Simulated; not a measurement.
# PtH, B3LYP5: a self-consistent calculation at fixed positions

Program: an electronic-structure code (development build), plane waves with its own PAW datasets. The system is an isolated atom, molecule or cluster in a periodic box.

## Input

Lengths are in Å, energies in eV and positions fractional. Keys for the starting density, mixing and convergence are left out.

```yaml
crystal:
  lattice:
    - [11.913677, 0.0, 0.0]
    - [0.0, 11.913677, 0.0]
    - [0.0, 0.0, 11.913677]
  atoms:
    - { symbol: Pt, position: [0.5, 0.5, 0.439801476], spin: 0.5 }
    - { symbol: H, position: [0.5, 0.5, 0.560198524], spin: 0.5 }
kpoints:
  mp_grid: { grid: [1, 1, 1], shift: [0, 0, 0] }
magnetization:
  spin_polarized: true
scf:
  occupations: { method: fermi_dirac, width: 0.0109 }
hamiltonian:
  pseudopotentials: { kind: paw }
  xc: b3lyp5
basis:
  ecutwfc: 420
```

## Result

- Free energy: -12540.6956 eV per cell, -6270.3478 eV per atom (its zero depends on the PAW datasets)
- Energy extrapolated to zero smearing: -12540.6956 eV per cell
- Valence electrons: 19
- k-points at the start of the run: 1
- Spin: collinear
- Total spin moment of the cell: about 1.0 μB

Electrons near each atom are the smooth valence density's integral over a sphere (radii in Å: Pt 1.40, H 0.66). The spheres may overlap, only waves up to 11 Å⁻¹ are summed, and the values aren't ionic charges. The spin moments are the program's own, from other spheres that don't overlap.

| Atom | Electrons | Spin moment, μB |
|---|---|---|
| Pt 1 | 16.89 | 0.14 |
| H 2 | 0.83 | -0.01 |

Long-wave Fourier components of the smooth valence density, as its integral over the cell times exp(-iG·r), in electrons:

| h k l | d, Å | Re | Im |
|---|---|---|---|
| 0 0 1 | 11.914 | -17.1 | -5.96 |
| 0 1 0 | 11.914 | -18.3 | 0.00 |
| 1 0 0 | 11.914 | -18.3 | 0.00 |
| 0 1 1 | 8.424 | 16.5 | 5.75 |
| 0 1 -1 | 8.424 | 16.5 | -5.75 |
| 1 0 1 | 8.424 | 16.5 | 5.75 |
| 1 0 -1 | 8.424 | 16.5 | -5.75 |
| 1 1 0 | 8.424 | 17.7 | 0.00 |
| 1 -1 0 | 8.424 | 17.7 | 0.00 |
| 1 1 1 | 6.878 | -16.0 | -5.55 |
| 1 1 -1 | 6.878 | -16.0 | 5.55 |
| 1 -1 1 | 6.878 | -16.0 | -5.55 |
| 1 -1 -1 | 6.878 | -16.0 | 5.55 |
| 0 0 2 | 5.957 | 12.2 | 10.1 |

This state isn't known to be the ground state.
